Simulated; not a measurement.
# B2Pu2, PBE: a self-consistent calculation at fixed positions

Program: an electronic-structure code (development build), plane waves with its own PAW datasets. The cell matches entry 2310097 of the Crystallography Open Database, at 1.044 times its volume per atom.

## Input

Lengths are in Å, energies in eV and positions fractional. Keys for the starting density, mixing and convergence are left out.

```yaml
crystal:
  lattice:
    - [2.49519758, 4.99039515, 2.49519758]
    - [2.49519758, 0.0, 2.49519758]
    - [-2.49519758, 0.0, 2.49519758]
  atoms:
    - { symbol: B, position: [0.0, 0.5, 0.5], spin: 0.0 }
    - { symbol: B, position: [0.5, 0.5, 0.0], spin: 0.0 }
    - { symbol: Pu, position: [0.0, 0.0, 0.0], spin: 5.0 }
    - { symbol: Pu, position: [0.5, 0.0, 0.5], spin: -5.0 }
kpoints:
  mp_grid: { grid: [4, 6, 5], shift: [0.5, 0.0, 0.5] }
magnetization:
  spin_polarized: true
scf:
  occupations: { method: fermi_dirac }
  lower_state_search: "off"
hamiltonian:
  pseudopotentials: { kind: paw }
  xc: pbe
basis:
  ecutwfc: 420
```

## Result

- Free energy: -30453.6605 eV per cell, -7613.4151 eV per atom (its zero depends on the PAW datasets)
- Energy extrapolated to zero smearing: -30453.5234 eV per cell
- Valence electrons: 38
- k-points at the start of the run: 36
- Spin: collinear
- Total spin moment of the cell: about 0.0 μB

Electrons near each atom are the smooth valence density's integral over a sphere (radii in Å: B 1.15, Pu 1.40). The spheres may overlap, only waves up to 11 Å⁻¹ are summed, and the values aren't ionic charges. The spin moments are the program's own, from other spheres that don't overlap.

| Atom | Electrons | Spin moment, μB |
|---|---|---|
| B 1 | 2.90 | 0.04 |
| B 2 | 2.90 | -0.04 |
| Pu 3 | 13.51 | 4.05 |
| Pu 4 | 13.51 | -4.05 |

Long-wave Fourier components of the smooth valence density, as the integral over the cell of the density times exp(-iG·r), in electrons:

| h k l | d, Å | Re | Im |
|---|---|---|---|
| 2 1 0 | 2.881 | 11.3 | 0.00 |
| 0 1 0 | 2.881 | 11.3 | 0.00 |
| 1 0 1 | 2.881 | 11.3 | 0.00 |
| 1 0 -1 | 2.881 | 11.3 | 0.00 |
| 1 1 1 | 2.495 | 13.0 | 0.00 |
| 1 1 -1 | 2.495 | 13.0 | 0.00 |
| 2 0 0 | 2.495 | 13.0 | 0.00 |
| 0 0 2 | 1.764 | 5.06 | 0.00 |
| 2 2 0 | 1.764 | 5.06 | 0.00 |
| 3 1 -1 | 1.764 | 5.08 | 0.00 |
| 1 -1 1 | 1.764 | 5.08 | 0.00 |
| 1 -1 -1 | 1.764 | 5.08 | 0.00 |
| 3 1 1 | 1.764 | 5.08 | 0.00 |
| 0 1 2 | 1.505 | 2.14 | 0.00 |

This state isn't known to be the ground state. An open f shell has many self-consistent states, and a run often ends in a higher one.
